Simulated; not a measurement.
# Cl7VLi6I, r2SCAN: a self-consistent calculation at fixed positions

Program: an electronic-structure code (development build), plane waves with its own PAW datasets. The cell is a crystal's, with a point defect. It was generated, and needn't be a real material.

## Input

Lengths are in Å, energies in eV and positions fractional. Keys for the starting density, mixing and convergence are left out.

```yaml
crystal:
  lattice:
    - [0.049916, 5.377267, 5.362307]
    - [5.395413, 0.051204, 5.36102]
    - [5.39538, 5.375946, 0.051237]
  atoms:
    - { symbol: Cl, position: [0.239336, 0.258766, 0.251392] }
    - { symbol: Cl, position: [0.779224, 0.725361, 0.748135] }
    - { symbol: V, position: [0.031837, 0.984758, 0.01373] }
    - { symbol: Li, position: [0.468521, 0.015232, 0.003018] }
    - { symbol: Li, position: [0.495154, 0.010182, 0.515454] }
    - { symbol: Li, position: [0.004096, 0.466793, 0.548754] }
    - { symbol: Li, position: [0.000149, 0.498929, 0.022542] }
    - { symbol: Li, position: [0.524453, 0.509116, 0.978709] }
    - { symbol: Li, position: [0.997541, 0.981273, 0.513896] }
    - { symbol: Cl, position: [0.746146, 0.257817, 0.244129] }
    - { symbol: Cl, position: [0.244953, 0.717137, 0.265543] }
    - { symbol: I, position: [0.268728, 0.737862, 0.733924] }
    - { symbol: Cl, position: [0.777494, 0.221939, 0.74928] }
    - { symbol: Cl, position: [0.218802, 0.238009, 0.783299] }
    - { symbol: Cl, position: [0.758643, 0.77044, 0.226219] }
kpoints:
  mp_grid: { grid: [3, 3, 3], shift: [0.5, 0.0, 0.5] }
magnetization:
  spin_polarized: false
scf:
  occupations: { method: cold, width: 0.2038 }
  lower_state_search: "off"
hamiltonian:
  pseudopotentials: { kind: paw }
  xc: r2scan
total_charge: 2
basis:
  ecutwfc: 500
```

## Result

- Free energy: -19292.6534 eV per cell, -1286.1769 eV per atom (its zero depends on the PAW datasets)
- Energy extrapolated to zero smearing: -19292.6053 eV per cell
- Valence electrons: 95
- k-points at the start of the run: 14
- Spin: not polarised

Electrons near each atom are the smooth valence density's integral over a sphere (radii in Å: Cl 1.28, V 1.40, Li 1.40, I 1.40). The spheres may overlap, only waves up to 11 Å⁻¹ are summed, and the values aren't ionic charges.

| Atom | Electrons |
|---|---|
| Cl 1 | 6.18 |
| Cl 2 | 6.21 |
| V 3 | 11.47 |
| Li 4 | 2.38 |
| Li 5 | 2.44 |
| Li 6 | 2.58 |
| Li 7 | 2.57 |
| Li 8 | 2.51 |
| Li 9 | 2.54 |
| Cl 10 | 6.12 |
| Cl 11 | 6.13 |
| I 12 | 15.07 |
| Cl 13 | 6.13 |
| Cl 14 | 6.20 |
| Cl 15 | 6.11 |

Long-wave Fourier components of the smooth valence density, as its integral over the cell times exp(-iG·r), in electrons:

| h k l | d, Å | Re | Im |
|---|---|---|---|
| 1 1 1 | 6.239 | 11.4 | 6.10 |
| 1 0 0 | 6.162 | 13.4 | -10.9 |
| 0 1 0 | 6.160 | 9.48 | 9.13 |
| 0 0 1 | 6.160 | 11.4 | 8.75 |
| 0 1 1 | 5.370 | -2.55 | -1.90 |
| 1 0 1 | 5.351 | 14.1 | -0.40 |
| 1 1 0 | 5.336 | 14.4 | -1.67 |
| 1 1 2 | 3.808 | -2.01 | -3.29 |
| 1 2 1 | 3.803 | -2.22 | -0.22 |
| 2 1 1 | 3.797 | 12.3 | -4.42 |
| 1 -1 0 | 3.773 | -2.11 | 0.72 |
| 1 0 -1 | 3.768 | -1.37 | -0.22 |
| 0 1 -1 | 3.760 | 13.1 | -0.27 |
| 1 2 2 | 3.255 | 10.0 | -8.28 |

This state isn't known to be the ground state.
